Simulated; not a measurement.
# Cd2Cr4Te8, a composed functional: a self-consistent calculation at fixed positions

Program: an electronic-structure code (development build), plane waves with its own PAW datasets. The cell is a slab in vacuum. It was generated, and needn't be a real material.

## Input

Lengths are in Å, energies in eV and positions fractional. Keys for the starting density, mixing and convergence are left out.

```yaml
crystal:
  lattice:
    - [8.158635, 0.0, 0.0]
    - [4.05251, 7.058573, 0.0]
    - [0.0, 0.0, 22.7170617]
  atoms:
    - { symbol: Cd, position: [0.1827, 0.171093, 0.49879283] }
    - { symbol: Cd, position: [0.524735, 0.437399, 0.59252734] }
    - { symbol: Cr, position: [0.693614, 0.59628, 0.37416811] }
    - { symbol: Cr, position: [0.805471, 0.853773, 0.52798515] }
    - { symbol: Cr, position: [0.700916, 0.134021, 0.39314588] }
    - { symbol: Cr, position: [0.178379, 0.636255, 0.38418093] }
    - { symbol: Te, position: [0.670078, 0.71491, 0.62583189] }
    - { symbol: Te, position: [0.231411, 0.103654, 0.60930449] }
    - { symbol: Te, position: [0.677912, 0.140271, 0.61561254] }
    - { symbol: Te, position: [0.584673, 0.924015, 0.45444919] }
    - { symbol: Te, position: [0.55182, 0.452349, 0.45426027] }
    - { symbol: Te, position: [0.991731, 0.95288, 0.45682191] }
    - { symbol: Te, position: [0.117215, 0.710837, 0.60363286] }
    - { symbol: Te, position: [9.3e-05, 0.487236, 0.4549295] }
kpoints:
  mp_grid: { grid: [3, 3, 1], shift: [0.5, 0.0, 0.0] }
magnetization:
  spin_polarized: false
scf:
  occupations: { method: methfessel_paxton, width: 0.0442 }
  lower_state_search: "off"
hamiltonian:
  pseudopotentials: { kind: paw }
  xc: { exchange: b88, correlation: lyp }
efield:
  axis: 3
  dipole_correction: true
  amplitude: -0.219
basis:
  ecutwfc: 420
```

## Result

- Free energy: -86041.9121 eV per cell, -6145.8509 eV per atom (its zero depends on the PAW datasets)
- Energy extrapolated to zero smearing: -86041.9109 eV per cell
- Valence electrons: 224
- k-points at the start of the run: 5
- Spin: not polarised

Electrons near each atom are the smooth valence density's integral over a sphere (radii in Å: Cd 1.40, Cr 1.40, Te 1.40). The spheres may overlap, only waves up to 11 Å⁻¹ are summed, and the values aren't ionic charges.

| Atom | Electrons |
|---|---|
| Cd 1 | 18.95 |
| Cd 2 | 19.10 |
| Cr 3 | 12.83 |
| Cr 4 | 13.37 |
| Cr 5 | 13.08 |
| Cr 6 | 12.80 |
| Te 7 | 13.93 |
| Te 8 | 14.01 |
| Te 9 | 14.41 |
| Te 10 | 14.27 |
| Te 11 | 14.10 |
| Te 12 | 14.21 |
| Te 13 | 13.99 |
| Te 14 | 14.20 |

Long-wave Fourier components of the smooth valence density, as its integral over the cell times exp(-iG·r), in electrons:

| h k l | d, Å | Re | Im |
|---|---|---|---|
| 0 0 1 | 22.717 | -190 | 9.43 |
| 0 0 2 | 11.358 | 105 | -9.65 |
| 0 0 3 | 7.572 | -11.9 | -2.39 |
| 1 0 0 | 7.075 | -7.09 | 25.0 |
| 0 1 0 | 7.059 | 1.57 | 7.87 |
| 1 1 0 | 7.052 | 2.05 | 19.0 |
| 1 0 1 | 6.755 | 7.95 | -28.0 |
| 1 0 -1 | 6.755 | -3.08 | -9.26 |
| 0 1 1 | 6.741 | -0.90 | 5.31 |
| 0 1 -1 | 6.741 | -7.89 | -13.1 |
| 1 1 1 | 6.735 | 1.25 | -16.2 |
| 1 1 -1 | 6.735 | -0.32 | -15.5 |
| 1 0 2 | 6.006 | -0.91 | 17.8 |
| 1 0 -2 | 6.006 | 18.6 | -10.8 |

This state isn't known to be the ground state.
